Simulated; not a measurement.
# CaSb2O6, r2SCAN: a self-consistent calculation at fixed positions

Program: an electronic-structure code (development build), plane waves with its own PAW datasets. The cell is strained, with displaced atoms. It was generated, and needn't be a real material.

## Input

Lengths are in Å, energies in eV and positions fractional. Keys for the starting density, mixing and convergence are left out.

```yaml
crystal:
  lattice:
    - [5.203691, -0.034393, 0.00546]
    - [-2.631631, 4.507969, -0.044081]
    - [0.005232, -0.045758, 4.991841]
  atoms:
    - { symbol: Ca, position: [0.000356, 0.012595, 0.998261] }
    - { symbol: Sb, position: [0.337999, 0.662258, 0.509429] }
    - { symbol: Sb, position: [0.672214, 0.353851, 0.492998] }
    - { symbol: O, position: [0.357732, 0.999072, 0.269588] }
    - { symbol: O, position: [0.990013, 0.388944, 0.263112] }
    - { symbol: O, position: [0.603011, 0.611587, 0.30897] }
    - { symbol: O, position: [0.008358, 0.626526, 0.725014] }
    - { symbol: O, position: [0.636299, 0.000214, 0.71645] }
    - { symbol: O, position: [0.36025, 0.367227, 0.699721] }
kpoints:
  mp_grid: { grid: [4, 4, 4], shift: [0.0, 0.5, 0.5] }
magnetization:
  spin_polarized: false
scf:
  occupations: { method: fermi_dirac }
  lower_state_search: "off"
hamiltonian:
  pseudopotentials: { kind: paw }
  xc: r2scan
basis:
  ecutwfc: 500
```

## Result

- Free energy: -18233.1731 eV per cell, -2025.9081 eV per atom (its zero depends on the PAW datasets)
- Energy extrapolated to zero smearing: -18233.1731 eV per cell
- Valence electrons: 76
- k-points at the start of the run: 32
- Spin: not polarised

Electrons near each atom are the smooth valence density's integral over a sphere (radii in Å: Ca 1.40, Sb 1.40, O 0.95). The spheres may overlap, only waves up to 11 Å⁻¹ are summed, and the values aren't ionic charges.

| Atom | Electrons |
|---|---|
| Ca 1 | 8.45 |
| Sb 2 | 14.39 |
| Sb 3 | 14.23 |
| O 4 | 5.74 |
| O 5 | 5.82 |
| O 6 | 6.02 |
| O 7 | 5.84 |
| O 8 | 5.80 |
| O 9 | 5.91 |

Long-wave Fourier components of the smooth valence density, as the integral over the cell of the density times exp(-iG·r), in electrons:

| h k l | d, Å | Re | Im |
|---|---|---|---|
| 0 0 1 | 4.991 | -22.5 | 0.21 |
| 1 -1 0 | 4.528 | -6.93 | 0.34 |
| 0 1 0 | 4.490 | -10.1 | -0.07 |
| 1 0 0 | 4.476 | -7.66 | -0.67 |
| 1 -1 1 | 3.372 | 10.8 | 0.82 |
| 0 1 -1 | 3.369 | 19.3 | -1.99 |
| 1 0 -1 | 3.345 | 17.3 | -1.00 |
| 1 -1 -1 | 3.336 | 14.8 | 0.05 |
| 1 0 1 | 3.320 | 17.9 | 0.00 |
| 0 1 1 | 3.308 | 17.2 | -0.65 |
| 1 -2 0 | 2.610 | 10.1 | 1.98 |
| 2 -1 0 | 2.602 | 6.37 | -1.28 |
| 1 1 0 | 2.580 | 9.70 | -1.47 |
| 0 0 2 | 2.496 | -1.32 | -0.99 |

This state isn't known to be the ground state.
